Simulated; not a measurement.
# Ge4Nd4Zr2, PBE: a self-consistent calculation at fixed positions

Program: an electronic-structure code (development build), plane waves with its own PAW datasets. The cell is a known structure type with other elements put in, at an estimated volume. It was generated, and needn't be a real material.

## Input

Lengths are in Å, energies in eV and positions fractional. Keys for the starting density, mixing and convergence are left out.

```yaml
crystal:
  lattice:
    - [7.38528269, 0.0, 0.0]
    - [0.0, 7.38528269, 0.0]
    - [0.0, 0.0, 4.26102084]
  atoms:
    - { symbol: Ge, position: [0.38086, 0.88086, 0.0] }
    - { symbol: Ge, position: [0.11914, 0.38086, 0.0] }
    - { symbol: Ge, position: [0.61914, 0.11914, 0.0] }
    - { symbol: Ge, position: [0.88086, 0.61914, 0.0] }
    - { symbol: Nd, position: [0.17894, 0.67894, 0.5] }
    - { symbol: Nd, position: [0.32106, 0.17894, 0.5] }
    - { symbol: Nd, position: [0.82106, 0.32106, 0.5] }
    - { symbol: Nd, position: [0.67894, 0.82106, 0.5] }
    - { symbol: Zr, position: [0.0, 0.0, 0.0] }
    - { symbol: Zr, position: [0.5, 0.5, 0.0] }
kpoints:
  mp_grid: { grid: [3, 3, 4], shift: [0.5, 0.5, 0.0] }
magnetization:
  spin_polarized: true
scf:
  occupations: { method: fermi_dirac }
hamiltonian:
  pseudopotentials: { kind: paw }
  xc: pbe
basis:
  ecutwfc: 420
```

## Result

- Free energy: -54877.9212 eV per cell, -5487.7921 eV per atom (its zero depends on the PAW datasets)
- Energy extrapolated to zero smearing: -54877.6355 eV per cell
- Valence electrons: 136
- k-points at the start of the run: 9
- Spin: collinear
- Total spin moment of the cell: about 15.5 μB

Electrons near each atom are the smooth valence density's integral over a sphere (radii in Å: Ge 1.40, Nd 1.40, Zr 1.40). The spheres may overlap, only waves up to 11 Å⁻¹ are summed, and the values aren't ionic charges. The spin moments are the program's own, from other spheres that don't overlap.

| Atom | Electrons | Spin moment, μB |
|---|---|---|
| Ge 1 | 13.20 | -0.03 |
| Ge 2 | 13.20 | -0.03 |
| Ge 3 | 13.20 | -0.03 |
| Ge 4 | 13.20 | -0.03 |
| Nd 5 | 11.63 | 3.22 |
| Nd 6 | 11.63 | 3.22 |
| Nd 7 | 11.63 | 3.22 |
| Nd 8 | 11.63 | 3.22 |
| Zr 9 | 9.91 | 0.48 |
| Zr 10 | 9.91 | 0.48 |

Long-wave Fourier components of the smooth valence density, as its integral over the cell times exp(-iG·r), in electrons:

| h k l | d, Å | Re | Im |
|---|---|---|---|
| 1 1 0 | 5.222 | -15.6 | 0.00 |
| 1 -1 0 | 5.222 | -15.6 | 0.00 |
| 0 0 1 | 4.261 | 24.9 | 0.00 |
| 0 2 0 | 3.693 | -2.96 | 0.00 |
| 2 0 0 | 3.693 | -2.96 | 0.00 |
| 1 2 0 | 3.303 | 7.26 | 0.00 |
| 1 -2 0 | 3.303 | -7.26 | 0.00 |
| 2 1 0 | 3.303 | -7.26 | 0.00 |
| 2 -1 0 | 3.303 | 7.26 | 0.00 |
| 1 1 1 | 3.301 | -3.44 | 0.00 |
| 1 1 -1 | 3.301 | -3.44 | 0.00 |
| 1 -1 1 | 3.301 | -3.44 | 0.00 |
| 1 -1 -1 | 3.301 | -3.44 | 0.00 |
| 0 2 1 | 2.791 | 28.3 | 0.00 |

This state isn't known to be the ground state. An open f shell has many self-consistent states, and a run often ends in a higher one.
